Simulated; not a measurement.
# IAs4O6K, r2SCAN: a self-consistent calculation at fixed positions

Program: an electronic-structure code (development build), plane waves with its own PAW datasets. The cell matches entry 1539001 of the Crystallography Open Database, at 0.990 times its volume per atom.

## Input

Lengths are in Å, energies in eV and positions fractional. Keys for the starting density, mixing and convergence are left out.

```yaml
crystal:
  lattice:
    - [2.631713, 4.558261, 0.0]
    - [-2.631713, 4.558261, 0.0]
    - [0.0, 0.0, 9.138488]
  atoms:
    - { symbol: I, position: [0.0, 0.0, 0.0] }
    - { symbol: As, position: [0.3333, 0.3334, 0.21503] }
    - { symbol: As, position: [0.6666, 0.6667, 0.21503] }
    - { symbol: As, position: [0.3333, 0.3334, 0.78497] }
    - { symbol: As, position: [0.6667, 0.6667, 0.78497] }
    - { symbol: O, position: [0.5, 0.5, 0.3209] }
    - { symbol: O, position: [0.5, 0.0, 0.3209] }
    - { symbol: O, position: [0.0, 0.5, 0.3209] }
    - { symbol: O, position: [0.0, 0.5, 0.6791] }
    - { symbol: O, position: [0.5, 0.0, 0.6791] }
    - { symbol: O, position: [0.5, 0.5, 0.6791] }
    - { symbol: K, position: [0.0, 0.0, 0.5] }
kpoints:
  mp_grid: { grid: [4, 4, 2], shift: [0.0, 0.0, 0.0] }
magnetization:
  spin_polarized: false
scf:
  occupations: { method: fermi_dirac }
  lower_state_search: "off"
hamiltonian:
  pseudopotentials: { kind: paw }
  xc: r2scan
basis:
  ecutwfc: 500
```

## Result

- Free energy: -31941.1375 eV per cell, -2661.7615 eV per atom (its zero depends on the PAW datasets)
- Energy extrapolated to zero smearing: -31941.1375 eV per cell
- Valence electrons: 122
- k-points at the start of the run: 14
- Spin: not polarised

Electrons near each atom are the smooth valence density's integral over a sphere (radii in Å: I 1.40, As 1.40, O 0.95, K 1.40). The spheres may overlap, only waves up to 11 Å⁻¹ are summed, and the values aren't ionic charges.

| Atom | Electrons |
|---|---|
| I 1 | 15.14 |
| As 2 | 15.08 |
| As 3 | 15.08 |
| As 4 | 15.08 |
| As 5 | 15.08 |
| O 6 | 5.81 |
| O 7 | 5.81 |
| O 8 | 5.81 |
| O 9 | 5.81 |
| O 10 | 5.81 |
| O 11 | 5.81 |
| K 12 | 7.79 |

Long-wave Fourier components of the smooth valence density, as the integral over the cell of the density times exp(-iG·r), in electrons:

| h k l | d, Å | Re | Im |
|---|---|---|---|
| 0 0 1 | 9.139 | 4.97 | 0.00 |
| 0 0 2 | 4.569 | -43.4 | 0.00 |
| 1 0 0 | 4.558 | -14.9 | 0.00 |
| 1 1 0 | 4.558 | -14.9 | 0.00 |
| 0 1 0 | 4.558 | -14.9 | 0.01 |
| 1 0 1 | 4.079 | 5.56 | 0.01 |
| 1 0 -1 | 4.079 | 5.56 | -0.01 |
| 1 1 1 | 4.079 | 5.56 | -0.01 |
| 1 1 -1 | 4.079 | 5.56 | 0.01 |
| 0 1 1 | 4.079 | 5.56 | 0.00 |
| 0 1 -1 | 4.079 | 5.56 | 0.00 |
| 1 0 2 | 3.227 | 40.5 | 0.01 |
| 1 0 -2 | 3.227 | 40.5 | 0.00 |
| 1 1 2 | 3.227 | 40.5 | -0.01 |

This state isn't known to be the ground state.
